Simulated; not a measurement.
# Zn2CaNi2, a composed functional: a self-consistent calculation at fixed positions

Program: an electronic-structure code (development build), plane waves with its own PAW datasets. The cell is a known structure type with other elements put in, then strained and with its atoms displaced. It was generated, and needn't be a real material.

## Input

Lengths are in Å, energies in eV and positions fractional. Keys for the starting density, mixing and convergence are left out.

```yaml
crystal:
  lattice:
    - [4.006278, -0.071876, 0.019772]
    - [-2.065386, 3.340861, -0.038356]
    - [0.03323, -0.055253, 6.797161]
  atoms:
    - { symbol: Zn, position: [0.332695, 0.681803, 0.63465], spin: 0.0 }
    - { symbol: Zn, position: [0.688388, 0.34601, 0.356539], spin: 0.0 }
    - { symbol: Ca, position: [0.989405, 0.011769, 0.003054], spin: 0.0 }
    - { symbol: Ni, position: [0.348341, 0.678033, 0.248992], spin: 2.0 }
    - { symbol: Ni, position: [0.664889, 0.335593, 0.75514], spin: 2.0 }
kpoints:
  mp_grid: { grid: [3, 3, 2], shift: [0, 0, 0] }
magnetization:
  spin_polarized: true
scf:
  occupations: { method: gaussian, width: 0.1887 }
hamiltonian:
  pseudopotentials: { kind: paw }
  xc:
    exchange: pbe
    correlation: pbe
    exx: { coeff: 0.132, omega: 0.252 }
basis:
  ecutwfc: 420
```

## Result

The hybrid ran on the mesh above. Its free energy and density were then corrected to a 5×5×3 mesh, by adding the change that a PBE run showed between the two meshes.

- Free energy: -20131.5118 eV per cell, -4026.3024 eV per atom (its zero depends on the PAW datasets)
- Valence electrons: 70
- k-points at the start of the run: 10
- Spin: collinear, with every site's spin moment under 0.01 μB

Electrons near each atom are the smooth valence density's integral over a sphere (radii in Å: Zn 1.40, Ca 1.40, Ni 1.38). The spheres may overlap, only waves up to 11 Å⁻¹ are summed, and the values aren't ionic charges.

| Atom | Electrons |
|---|---|
| Zn 1 | 11.30 |
| Zn 2 | 11.32 |
| Ca 3 | 8.54 |
| Ni 4 | 17.64 |
| Ni 5 | 17.59 |

Long-wave Fourier components of the smooth valence density, as its integral over the cell times exp(-iG·r), in electrons:

| h k l | d, Å | Re | Im |
|---|---|---|---|
| 0 0 1 | 6.796 | -4.90 | -0.57 |
| 1 -1 0 | 3.481 | -18.0 | 0.65 |
| 0 0 2 | 3.398 | -25.9 | 0.34 |
| 1 0 0 | 3.370 | -17.3 | 1.58 |
| 0 1 0 | 3.303 | -16.2 | 0.89 |
| 1 -1 1 | 3.120 | 25.2 | 0.18 |
| 1 -1 -1 | 3.077 | -1.91 | 0.45 |
| 1 0 -1 | 3.020 | 21.4 | 0.49 |
| 1 0 1 | 3.018 | -1.24 | 0.91 |
| 0 1 -1 | 2.990 | -2.26 | -1.49 |
| 0 1 1 | 2.952 | 23.2 | -1.47 |
| 1 -1 2 | 2.452 | 30.7 | 1.20 |
| 1 -1 -2 | 2.412 | 4.89 | 1.47 |
| 1 0 -2 | 2.393 | 32.3 | -1.46 |

This state isn't known to be the ground state.
